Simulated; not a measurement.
# Ta2S4Sn2, B3LYP: a self-consistent calculation at fixed positions

Program: an electronic-structure code (development build), plane waves with its own PAW datasets. The cell is strained, with displaced atoms. It was generated, and needn't be a real material.

## Input

Lengths are in Å, energies in eV and positions fractional. Keys for the starting density, mixing and convergence are left out.

```yaml
crystal:
  lattice:
    - [1.644976, 2.828824, -0.084834]
    - [-1.635536, 2.823374, -0.169041]
    - [0.444272, -0.773319, 17.98521]
  atoms:
    - { symbol: Ta, position: [0.377573, 0.466612, 0.249457] }
    - { symbol: Ta, position: [0.699292, 0.746745, 0.754616] }
    - { symbol: S, position: [0.088742, 0.955757, 0.154429] }
    - { symbol: S, position: [0.982086, 0.97717, 0.674721] }
    - { symbol: S, position: [0.942642, 0.050596, 0.336146] }
    - { symbol: S, position: [0.031019, 0.000591, 0.838512] }
    - { symbol: Sn, position: [0.93603, 0.957321, 0.009272] }
    - { symbol: Sn, position: [0.00815, 0.931642, 0.511477] }
kpoints:
  mp_grid: { grid: [4, 4, 1], shift: [0, 0, 0] }
magnetization:
  spin_polarized: false
scf:
  occupations: { method: fermi_dirac }
hamiltonian:
  pseudopotentials: { kind: paw }
  xc: b3lyp
basis:
  ecutwfc: 420
```

## Result

The hybrid ran on the mesh above. Its free energy and density were then corrected to a 6×6×1 mesh, by adding the change that a BLYP run showed between the two meshes.

- Free energy: -35596.6647 eV per cell, -4449.5831 eV per atom (its zero depends on the PAW datasets)
- Valence electrons: 78
- k-points at the start of the run: 10
- Spin: not polarised

Electrons near each atom are the smooth valence density's integral over a sphere (radii in Å: Ta 1.40, S 1.32, Sn 1.40). The spheres may overlap, only waves up to 11 Å⁻¹ are summed, and the values aren't ionic charges.

| Atom | Electrons |
|---|---|
| Ta 1 | 11.49 |
| Ta 2 | 11.84 |
| S 3 | 5.58 |
| S 4 | 5.82 |
| S 5 | 5.68 |
| S 6 | 5.75 |
| Sn 7 | 12.14 |
| Sn 8 | 12.10 |

Long-wave Fourier components of the smooth valence density, as the integral over the cell of the density times exp(-iG·r), in electrons:

| h k l | d, Å | Re | Im |
|---|---|---|---|
| 0 0 1 | 17.915 | 1.15 | 0.53 |
| 0 0 2 | 8.957 | -8.24 | -2.54 |
| 0 0 3 | 5.972 | -0.86 | -1.15 |
| 0 0 4 | 4.479 | 29.7 | -6.38 |
| 0 0 5 | 3.583 | -0.66 | 1.45 |
| 0 0 6 | 2.986 | 12.5 | -5.63 |
| 1 0 0 | 2.841 | 17.6 | 3.63 |
| 0 1 -1 | 2.829 | 8.60 | -6.59 |
| 0 1 0 | 2.825 | 17.7 | 10.4 |
| 1 1 -1 | 2.822 | -7.50 | 9.82 |
| 1 1 0 | 2.818 | 20.0 | 10.2 |
| 1 0 -1 | 2.807 | 9.43 | -1.09 |
| 1 0 1 | 2.806 | -10.4 | 5.12 |
| 0 1 -2 | 2.765 | 13.8 | 1.84 |

This state isn't known to be the ground state.
